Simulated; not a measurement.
# RbF3V, PBE: a self-consistent calculation at fixed positions

Program: an electronic-structure code (development build), plane waves with its own PAW datasets. The cell is strained, with displaced atoms. It was generated, and needn't be a real material.

## Input

Lengths are in Å, energies in eV and positions fractional. Keys for the starting density, mixing and convergence are left out.

```yaml
crystal:
  lattice:
    - [4.212657, -0.022444, 0.012659]
    - [-0.022444, 4.082986, -0.056954]
    - [0.012659, -0.056954, 4.146227]
  atoms:
    - { symbol: Rb, position: [0.946926, 0.990729, 0.005575] }
    - { symbol: F, position: [0.527586, 0.467929, 0.954848] }
    - { symbol: F, position: [0.956153, 0.482848, 0.542161] }
    - { symbol: F, position: [0.513589, 0.991479, 0.484931] }
    - { symbol: V, position: [0.501669, 0.459976, 0.509366] }
kpoints:
  mp_grid: { grid: [4, 5, 4], shift: [0.0, 0.0, 0.0] }
magnetization:
  spin_polarized: false
scf:
  occupations: { method: fermi_dirac }
  lower_state_search: "off"
hamiltonian:
  pseudopotentials: { kind: paw }
  xc: pbe
basis:
  ecutwfc: 420
```

## Result

- Free energy: -8607.3845 eV per cell, -1721.4769 eV per atom (its zero depends on the PAW datasets)
- Energy extrapolated to zero smearing: -8607.2685 eV per cell
- Valence electrons: 43
- k-points at the start of the run: 42
- Spin: not polarised

Electrons near each atom are the smooth valence density's integral over a sphere (radii in Å: Rb 1.40, F 0.96, V 1.40). The spheres may overlap, only waves up to 11 Å⁻¹ are summed, and the values aren't ionic charges.

| Atom | Electrons |
|---|---|
| Rb 1 | 7.52 |
| F 2 | 6.76 |
| F 3 | 6.74 |
| F 4 | 6.75 |
| V 5 | 12.76 |

Long-wave Fourier components of the smooth valence density, as its integral over the cell times exp(-iG·r), in electrons:

| h k l | d, Å | Re | Im |
|---|---|---|---|
| 1 0 0 | 4.212 | -10.9 | 5.34 |
| 0 0 1 | 4.145 | -10.4 | 3.17 |
| 0 1 0 | 4.082 | -9.97 | -3.72 |
| 1 0 1 | 2.963 | 6.80 | 0.00 |
| 0 1 -1 | 2.949 | 6.16 | 5.59 |
| 1 -1 0 | 2.947 | 6.22 | -3.21 |
| 1 0 -1 | 2.946 | 7.87 | 0.49 |
| 1 1 0 | 2.916 | 6.69 | 1.80 |
| 0 1 1 | 2.869 | 7.17 | -2.49 |
| 1 -1 1 | 2.430 | 10.5 | 1.89 |
| 1 1 -1 | 2.403 | 9.01 | 0.17 |
| 1 -1 -1 | 2.375 | 8.44 | 0.29 |
| 1 1 1 | 2.367 | 9.59 | 2.02 |
| 2 0 0 | 2.106 | 19.5 | 1.27 |

This state isn't known to be the ground state.
